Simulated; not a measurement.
# TbCl, PBE: a self-consistent calculation at fixed positions

Program: an electronic-structure code (development build), plane waves with its own PAW datasets. The system is an isolated atom, molecule or cluster in a periodic box.

## Input

Lengths are in Å, energies in eV and positions fractional. Keys for the starting density, mixing and convergence are left out.

```yaml
crystal:
  lattice:
    - [10.48815, 0.0, 0.0]
    - [0.0, 9.856982, 0.0]
    - [0.0, 0.0, 10.915146]
  atoms:
    - { symbol: Tb, position: [0.146608, 0.263181, 0.012218] }
    - { symbol: Cl, position: [0.259034, 0.377316, 0.224407] }
kpoints:
  mp_grid: { grid: [1, 1, 1], shift: [0.0, 0.0, 0.0] }
magnetization:
  spin_polarized: false
scf:
  occupations: { method: gaussian, width: 0.145 }
  lower_state_search: "off"
hamiltonian:
  pseudopotentials: { kind: paw }
  xc: pbe
basis:
  ecutwfc: 420
```

## Result

- Free energy: -11018.1519 eV per cell, -5509.0760 eV per atom (its zero depends on the PAW datasets)
- Energy extrapolated to zero smearing: -11017.8687 eV per cell
- Valence electrons: 26
- k-points at the start of the run: 1
- Spin: not polarised

Electrons near each atom are the smooth valence density's integral over a sphere (radii in Å: Tb 1.40, Cl 1.28). The spheres may overlap, only waves up to 11 Å⁻¹ are summed, and the values aren't ionic charges.

| Atom | Electrons |
|---|---|
| Tb 1 | 16.76 |
| Cl 2 | 6.14 |

Long-wave Fourier components of the smooth valence density, as its integral over the cell times exp(-iG·r), in electrons:

| h k l | d, Å | Re | Im |
|---|---|---|---|
| 0 0 1 | 10.915 | 18.7 | -8.30 |
| 1 0 0 | 10.488 | 10.3 | -21.0 |
| 0 1 0 | 9.857 | -6.42 | -22.3 |
| 1 0 1 | 7.563 | 2.53 | -14.8 |
| 1 0 -1 | 7.563 | 17.7 | -14.1 |
| 0 1 1 | 7.316 | -7.94 | -12.6 |
| 0 1 -1 | 7.316 | 3.64 | -22.1 |
| 1 1 0 | 7.183 | -18.4 | -4.04 |
| 1 -1 0 | 7.183 | 17.2 | 15.6 |
| 1 1 1 | 6.000 | -10.2 | -2.75 |
| 1 1 -1 | 6.000 | -18.1 | -12.9 |
| 1 -1 1 | 6.000 | 17.6 | 6.01 |
| 1 -1 -1 | 6.000 | 7.72 | 16.8 |
| 0 0 2 | 5.458 | 9.81 | -4.30 |

A later search on this cell and these settings reached a state 4.8 meV per atom lower, so the state above isn't the ground state.
